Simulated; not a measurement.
# YbBi2Mg2, r2SCAN: a self-consistent calculation at fixed positions

Program: an electronic-structure code (development build), plane waves with its own PAW datasets. The cell is strained, with displaced atoms. It was generated, and needn't be a real material.

## Input

Lengths are in Å, energies in eV and positions fractional. Keys for the starting density, mixing and convergence are left out.

```yaml
crystal:
  lattice:
    - [2.534395, 4.390408, 0.050332]
    - [-2.270379, 4.237979, 0.138668]
    - [-0.142908, 0.176531, 7.632232]
  atoms:
    - { symbol: Yb, position: [0.99619, 0.011704, 0.999937] }
    - { symbol: Bi, position: [0.673439, 0.669963, 0.254266] }
    - { symbol: Bi, position: [0.401504, 0.316519, 0.758108] }
    - { symbol: Mg, position: [0.658299, 0.702741, 0.60456] }
    - { symbol: Mg, position: [0.322633, 0.317186, 0.368811] }
kpoints:
  mp_grid: { grid: [4, 5, 3], shift: [0.5, 0.0, 0.0] }
magnetization:
  spin_polarized: false
scf:
  occupations: { method: fermi_dirac }
  lower_state_search: standard
hamiltonian:
  pseudopotentials: { kind: paw }
  xc: r2scan
basis:
  ecutwfc: 500
```

## Result

- Free energy: -42483.4491 eV per cell, -8496.6898 eV per atom (its zero depends on the PAW datasets)
- Energy extrapolated to zero smearing: -42483.4241 eV per cell
- Valence electrons: 74
- k-points at the start of the run: 30
- Spin: not polarised

Electrons near each atom are the smooth valence density's integral over a sphere (radii in Å: Yb 1.40, Bi 1.40, Mg 1.40). The spheres may overlap, only waves up to 11 Å⁻¹ are summed, and the values aren't ionic charges.

| Atom | Electrons |
|---|---|
| Yb 1 | 21.95 |
| Bi 2 | 13.09 |
| Bi 3 | 13.03 |
| Mg 4 | 8.89 |
| Mg 5 | 8.83 |

Long-wave Fourier components of the smooth valence density, as its integral over the cell times exp(-iG·r), in electrons:

| h k l | d, Å | Re | Im |
|---|---|---|---|
| 0 0 1 | 7.622 | 8.95 | -1.10 |
| 1 0 0 | 4.307 | -2.44 | 3.35 |
| 1 1 0 | 4.304 | 0.84 | 0.69 |
| 0 1 0 | 4.080 | 4.17 | -1.45 |
| 1 1 1 | 3.825 | 15.8 | 4.62 |
| 0 0 2 | 3.811 | 0.10 | 1.80 |
| 1 0 -1 | 3.769 | 18.4 | 3.03 |
| 1 0 1 | 3.731 | 29.0 | -4.00 |
| 0 1 1 | 3.683 | 29.8 | -1.39 |
| 1 1 -1 | 3.675 | 35.1 | -3.58 |
| 0 1 -1 | 3.517 | 14.4 | -4.64 |
| 1 1 2 | 2.922 | 10.3 | -4.19 |
| 1 0 -2 | 2.871 | 13.1 | 0.22 |
| 0 1 2 | 2.866 | 35.3 | -0.14 |

This state isn't known to be the ground state.
